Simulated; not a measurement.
# LiF8B2, PBE: a self-consistent calculation at fixed positions

Program: an electronic-structure code (development build), plane waves with its own PAW datasets. The cell is a known structure type with other elements put in, at an estimated volume. It was generated, and needn't be a real material.

## Input

Lengths are in Å, energies in eV and positions fractional. Keys for the starting density, mixing and convergence are left out.

```yaml
crystal:
  lattice:
    - [0.0, 4.633511, 0.0]
    - [5.7823, -2.316755, 0.0]
    - [1.638545, 0.0, -4.085474]
  atoms:
    - { symbol: Li, position: [0.0, 0.0, 0.0] }
    - { symbol: F, position: [0.601, 0.202, 0.0727] }
    - { symbol: F, position: [0.399, 0.798, 0.9273] }
    - { symbol: F, position: [0.7704, 0.5408, 0.1493] }
    - { symbol: F, position: [0.2296, 0.4592, 0.8507] }
    - { symbol: F, position: [0.3872, 0.2308, 0.4677] }
    - { symbol: F, position: [0.1564, 0.7692, 0.5323] }
    - { symbol: F, position: [0.6128, 0.7692, 0.5323] }
    - { symbol: F, position: [0.8436, 0.2308, 0.4677] }
    - { symbol: B, position: [0.6531, 0.3062, 0.2916] }
    - { symbol: B, position: [0.3469, 0.6938, 0.7084] }
kpoints:
  mp_grid: { grid: [4, 4, 5], shift: [0.0, 0.0, 0.0] }
magnetization:
  spin_polarized: false
scf:
  occupations: { method: gaussian, width: 0.0125 }
  lower_state_search: "off"
hamiltonian:
  pseudopotentials: { kind: paw }
  xc: pbe
basis:
  ecutwfc: 420
```

## Result

- Free energy: -6985.6095 eV per cell, -635.0554 eV per atom (its zero depends on the PAW datasets)
- Energy extrapolated to zero smearing: -6985.6083 eV per cell
- Valence electrons: 65
- k-points at the start of the run: 27
- Spin: not polarised

Electrons near each atom are the smooth valence density's integral over a sphere (radii in Å: Li 1.40, F 0.96, B 1.15). The spheres may overlap, only waves up to 11 Å⁻¹ are summed, and the values aren't ionic charges.

| Atom | Electrons |
|---|---|
| Li 1 | 2.18 |
| F 2 | 6.88 |
| F 3 | 6.88 |
| F 4 | 6.92 |
| F 5 | 6.92 |
| F 6 | 6.89 |
| F 7 | 6.89 |
| F 8 | 6.89 |
| F 9 | 6.89 |
| B 10 | 8.70 |
| B 11 | 8.70 |

Long-wave Fourier components of the smooth valence density, as its integral over the cell times exp(-iG·r), in electrons:

| h k l | d, Å | Re | Im |
|---|---|---|---|
| 0 1 0 | 5.367 | -4.81 | 0.00 |
| 1 0 0 | 4.254 | -10.9 | 0.00 |
| 1 -1 0 | 4.254 | -10.9 | 0.00 |
| 0 0 1 | 4.085 | -4.64 | 0.00 |
| 0 1 1 | 4.060 | -14.9 | 0.00 |
| 1 0 1 | 3.191 | 11.4 | 0.00 |
| 1 -1 -1 | 3.191 | 11.4 | 0.00 |
| 1 1 0 | 2.832 | 4.84 | 0.00 |
| 1 -2 0 | 2.832 | 4.84 | 0.00 |
| 0 1 -1 | 2.789 | 4.51 | 0.00 |
| 0 2 1 | 2.764 | 13.1 | 0.00 |
| 1 0 -1 | 2.751 | -15.7 | 0.00 |
| 1 -1 1 | 2.751 | -15.7 | 0.00 |
| 1 -2 -1 | 2.735 | -2.11 | 0.00 |

This state isn't known to be the ground state.
